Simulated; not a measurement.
# Li8Se8, PBE: a self-consistent calculation at fixed positions

Program: an electronic-structure code (development build), plane waves with its own PAW datasets. The cell is a known structure type with other elements put in, at an estimated volume. It was generated, and needn't be a real material.

## Input

Lengths are in Å, energies in eV and positions fractional. Keys for the starting density, mixing and convergence are left out.

```yaml
crystal:
  lattice:
    - [6.845629, 0.0, 0.0]
    - [-2.0e-05, 6.087732, 0.0]
    - [-0.000865, 9.8e-05, 7.67168]
  atoms:
    - { symbol: Li, position: [0.41059, 0.33216, 0.63088] }
    - { symbol: Li, position: [0.41057, 0.16782, 0.13088] }
    - { symbol: Li, position: [0.91056, 0.16781, 0.36912] }
    - { symbol: Li, position: [0.08943, 0.66782, 0.13087] }
    - { symbol: Li, position: [0.58943, 0.83218, 0.86912] }
    - { symbol: Li, position: [0.08944, 0.83219, 0.63088] }
    - { symbol: Li, position: [0.91057, 0.33217, 0.86914] }
    - { symbol: Li, position: [0.58941, 0.66784, 0.36913] }
    - { symbol: Se, position: [0.58673, 0.28122, 0.37231] }
    - { symbol: Se, position: [0.58675, 0.21876, 0.87228] }
    - { symbol: Se, position: [0.08675, 0.21872, 0.6277] }
    - { symbol: Se, position: [0.91325, 0.71875, 0.87231] }
    - { symbol: Se, position: [0.41325, 0.78124, 0.12772] }
    - { symbol: Se, position: [0.91325, 0.78127, 0.37229] }
    - { symbol: Se, position: [0.08675, 0.28126, 0.12768] }
    - { symbol: Se, position: [0.41327, 0.71878, 0.62769] }
kpoints:
  mp_grid: { grid: [3, 3, 3], shift: [0.0, 0.5, 0.0] }
magnetization:
  spin_polarized: false
scf:
  occupations: { method: fermi_dirac, width: 0.0414 }
  lower_state_search: "off"
hamiltonian:
  pseudopotentials: { kind: paw }
  xc: pbe
basis:
  ecutwfc: 420
```

## Result

- Free energy: -45395.1248 eV per cell, -2837.1953 eV per atom (its zero depends on the PAW datasets)
- Energy extrapolated to zero smearing: -45395.0639 eV per cell
- Valence electrons: 152
- k-points at the start of the run: 14
- Spin: not polarised

Electrons near each atom are the smooth valence density's integral over a sphere (radii in Å: Li 1.40, Se 1.40). The spheres may overlap, only waves up to 11 Å⁻¹ are summed, and the values aren't ionic charges.

| Atom | Electrons |
|---|---|
| Li 1 | 3.30 |
| Li 2 | 3.30 |
| Li 3 | 3.30 |
| Li 4 | 3.30 |
| Li 5 | 3.30 |
| Li 6 | 3.30 |
| Li 7 | 3.30 |
| Li 8 | 3.30 |
| Se 9 | 14.90 |
| Se 10 | 14.90 |
| Se 11 | 14.90 |
| Se 12 | 14.90 |
| Se 13 | 14.90 |
| Se 14 | 14.90 |
| Se 15 | 14.90 |
| Se 16 | 14.90 |

Long-wave Fourier components of the smooth valence density, as its integral over the cell times exp(-iG·r), in electrons:

| h k l | d, Å | Re | Im |
|---|---|---|---|
| 1 -1 -1 | 3.913 | -16.5 | 0.00 |
| 1 1 -1 | 3.913 | -16.5 | 0.00 |
| 1 1 1 | 3.913 | -16.5 | 0.00 |
| 1 -1 1 | 3.913 | -16.5 | 0.00 |
| 0 0 2 | 3.836 | -4.60 | 0.00 |
| 2 0 0 | 3.423 | 50.3 | 0.00 |
| 1 0 -2 | 3.346 | 56.4 | 0.00 |
| 1 0 2 | 3.346 | -56.4 | 0.00 |
| 0 2 0 | 3.044 | -89.0 | 0.00 |
| 2 -1 0 | 2.984 | 63.5 | 0.00 |
| 2 1 0 | 2.984 | -63.5 | 0.00 |
| 1 -1 -2 | 2.933 | -60.9 | 0.00 |
| 1 1 -2 | 2.933 | 60.9 | 0.00 |
| 1 1 2 | 2.932 | -60.9 | 0.00 |

This state isn't known to be the ground state.
